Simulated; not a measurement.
# Se2CrK, PBE with spin-orbit coupling: a self-consistent calculation at fixed positions

Program: an electronic-structure code (development build), plane waves with its own PAW datasets. The cell matches entry 4004049 of the Crystallography Open Database, at 0.986 times its volume per atom.

## Input

Lengths are in Å, energies in eV and positions fractional. Keys for the starting density, mixing and convergence are left out.

```yaml
crystal:
  lattice:
    - [0.0, 3.782989, 0.0]
    - [3.276477, -1.891494, 0.0]
    - [-1.09059, 1.891494, -7.356785]
  atoms:
    - { symbol: Se, position: [0.77273, 0.72715, 0.18169] }
    - { symbol: Se, position: [0.22727, 0.27285, 0.81831] }
    - { symbol: Cr, position: [0.5, 0.0, 0.0], spin: 3, spin_axis: [-0.14212, 0.24648, -0.95867] }
    - { symbol: K, position: [0.0, 0.5, 0.5] }
kpoints:
  mp_grid: { grid: [6, 6, 3], shift: [0.0, 0.0, 0.5] }
magnetization:
  noncollinear: true
  spin_orbit: true
scf:
  occupations: { method: gaussian, width: 0.1133 }
hamiltonian:
  pseudopotentials: { kind: paw_fr }
  xc: pbe
basis:
  ecutwfc: 420
```

## Result

- Free energy: -15857.4387 eV per cell, -3964.3597 eV per atom (its zero depends on the PAW datasets)
- Energy extrapolated to zero smearing: -15857.4387 eV per cell
- Valence electrons: 55
- k-points at the start of the run: 56
- Spin: spinor wavefunctions
- Total spin moment of the cell: about (-0.4, 0.7, -2.9) μB

Electrons near each atom are the smooth valence density's integral over a sphere (radii in Å: Se 1.40, Cr 1.40, K 1.40). The spheres may overlap, only waves up to 11 Å⁻¹ are summed, and the values aren't ionic charges. The spin moments are the program's own, under a smooth weight round each atom that overlaps its neighbours', so an atom can show some of a neighbour's spin and they needn't add up to the total.

| Atom | Electrons | Spin moment (x, y, z), μB |
|---|---|---|
| Se 1 | 15.12 | 0.00, -0.01, 0.03 |
| Se 2 | 15.12 | 0.00, -0.01, 0.03 |
| Cr 3 | 13.24 | -0.39, 0.67, -2.61 |
| K 4 | 7.91 | 0.00, 0.00, 0.00 |

Long-wave Fourier components of the smooth valence density, as its integral over the cell times exp(-iG·r), in electrons:

| h k l | d, Å | Re | Im |
|---|---|---|---|
| 0 0 1 | 7.357 | 17.4 | 0.00 |
| 0 0 2 | 3.678 | 0.22 | 0.00 |
| 0 1 0 | 3.241 | 1.13 | 0.00 |
| 1 0 0 | 3.241 | -1.15 | 0.00 |
| 1 -1 1 | 3.241 | -1.15 | 0.00 |
| 1 0 1 | 3.141 | 6.72 | 0.00 |
| 1 -1 0 | 3.141 | 6.72 | 0.00 |
| 0 1 -1 | 3.141 | -6.73 | 0.00 |
| 0 1 1 | 2.817 | 31.3 | 0.00 |
| 1 0 -1 | 2.817 | -31.3 | 0.00 |
| 1 -1 2 | 2.817 | -31.3 | 0.00 |
| 1 0 2 | 2.631 | 8.90 | 0.00 |
| 1 -1 -1 | 2.631 | 8.90 | 0.00 |
| 0 1 -2 | 2.631 | -8.90 | 0.00 |

This state isn't known to be the ground state.
